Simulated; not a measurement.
# Lu2Ga6Ho2Rh4Si4, PBE: a self-consistent calculation at fixed positions

Program: an electronic-structure code (development build), plane waves with its own PAW datasets. The cell is a stack of two films. It was generated, and needn't be a real material.

## Input

Lengths are in Å, energies in eV and positions fractional. Keys for the starting density, mixing and convergence are left out.

```yaml
crystal:
  lattice:
    - [4.123288, 0.001796, 0.004712]
    - [-0.001796, -4.127763, -0.00021]
    - [0.021679, 0.000964, 18.952924]
  atoms:
    - { symbol: Lu, position: [0.214747, 0.045943, 0.17263] }
    - { symbol: Lu, position: [0.220273, 0.001379, 0.396452] }
    - { symbol: Ga, position: [0.726604, 0.533634, 0.171319] }
    - { symbol: Ga, position: [0.737487, 0.485118, 0.401039] }
    - { symbol: Ga, position: [0.717384, 0.019473, 0.060665] }
    - { symbol: Ga, position: [0.717437, 0.998253, 0.285997] }
    - { symbol: Ga, position: [0.2027, 0.502989, 0.053429] }
    - { symbol: Ga, position: [0.232629, 0.515416, 0.291345] }
    - { symbol: Ho, position: [0.487431, 0.553741, 0.688983] }
    - { symbol: Ho, position: [0.979007, 0.012167, 0.94504] }
    - { symbol: Rh, position: [0.502723, 0.032317, 0.564201] }
    - { symbol: Rh, position: [0.011782, 0.559647, 0.821425] }
    - { symbol: Rh, position: [0.9707, 0.548873, 0.566965] }
    - { symbol: Rh, position: [0.476685, 0.020362, 0.828875] }
    - { symbol: Si, position: [0.46043, 0.551604, 0.507847] }
    - { symbol: Si, position: [0.971526, 0.060699, 0.764208] }
    - { symbol: Si, position: [0.976717, 0.043846, 0.629609] }
    - { symbol: Si, position: [0.46518, 0.528868, 0.885381] }
kpoints:
  mp_grid: { grid: [5, 4, 1], shift: [0.5, 0.0, 0.5] }
magnetization:
  spin_polarized: false
scf:
  occupations: { method: fermi_dirac }
  lower_state_search: "off"
hamiltonian:
  pseudopotentials: { kind: paw }
  xc: pbe
basis:
  ecutwfc: 420
```

## Result

- Free energy: -102962.6252 eV per cell, -5720.1458 eV per atom (its zero depends on the PAW datasets)
- Energy extrapolated to zero smearing: -102961.8649 eV per cell
- Valence electrons: 254
- k-points at the start of the run: 11
- Spin: not polarised

Electrons near each atom are the smooth valence density's integral over a sphere (radii in Å: Lu 1.40, Ga 1.40, Ho 1.40, Rh 1.40, Si 1.40). The spheres may overlap, only waves up to 11 Å⁻¹ are summed, and the values aren't ionic charges.

| Atom | Electrons |
|---|---|
| Lu 1 | 23.01 |
| Lu 2 | 22.96 |
| Ga 3 | 12.07 |
| Ga 4 | 12.20 |
| Ga 5 | 12.14 |
| Ga 6 | 12.05 |
| Ga 7 | 11.90 |
| Ga 8 | 12.04 |
| Ho 9 | 18.94 |
| Ho 10 | 19.13 |
| Rh 11 | 16.59 |
| Rh 12 | 16.67 |
| Rh 13 | 16.59 |
| Rh 14 | 16.66 |
| Si 15 | 4.03 |
| Si 16 | 3.88 |
| Si 17 | 3.85 |
| Si 18 | 3.91 |

Long-wave Fourier components of the smooth valence density, as its integral over the cell times exp(-iG·r), in electrons:

| h k l | d, Å | Re | Im |
|---|---|---|---|
| 0 0 1 | 18.953 | -1.61 | -10.6 |
| 0 0 2 | 9.476 | -8.83 | 1.52 |
| 0 0 3 | 6.318 | -12.1 | 2.67 |
| 0 0 4 | 4.738 | -30.5 | -13.4 |
| 0 1 0 | 4.128 | 20.4 | 3.72 |
| 1 0 0 | 4.123 | 5.58 | -17.9 |
| 0 1 -1 | 4.033 | 27.5 | 15.7 |
| 0 1 1 | 4.033 | 7.13 | -25.9 |
| 1 0 1 | 4.031 | 8.57 | -8.39 |
| 1 0 -1 | 4.027 | 31.9 | 12.6 |
| 0 0 5 | 3.791 | 35.9 | 12.1 |
| 0 1 -2 | 3.784 | 16.3 | -23.8 |
| 0 1 2 | 3.784 | 15.2 | 14.5 |
| 1 0 2 | 3.784 | 24.2 | 24.2 |

This state isn't known to be the ground state.
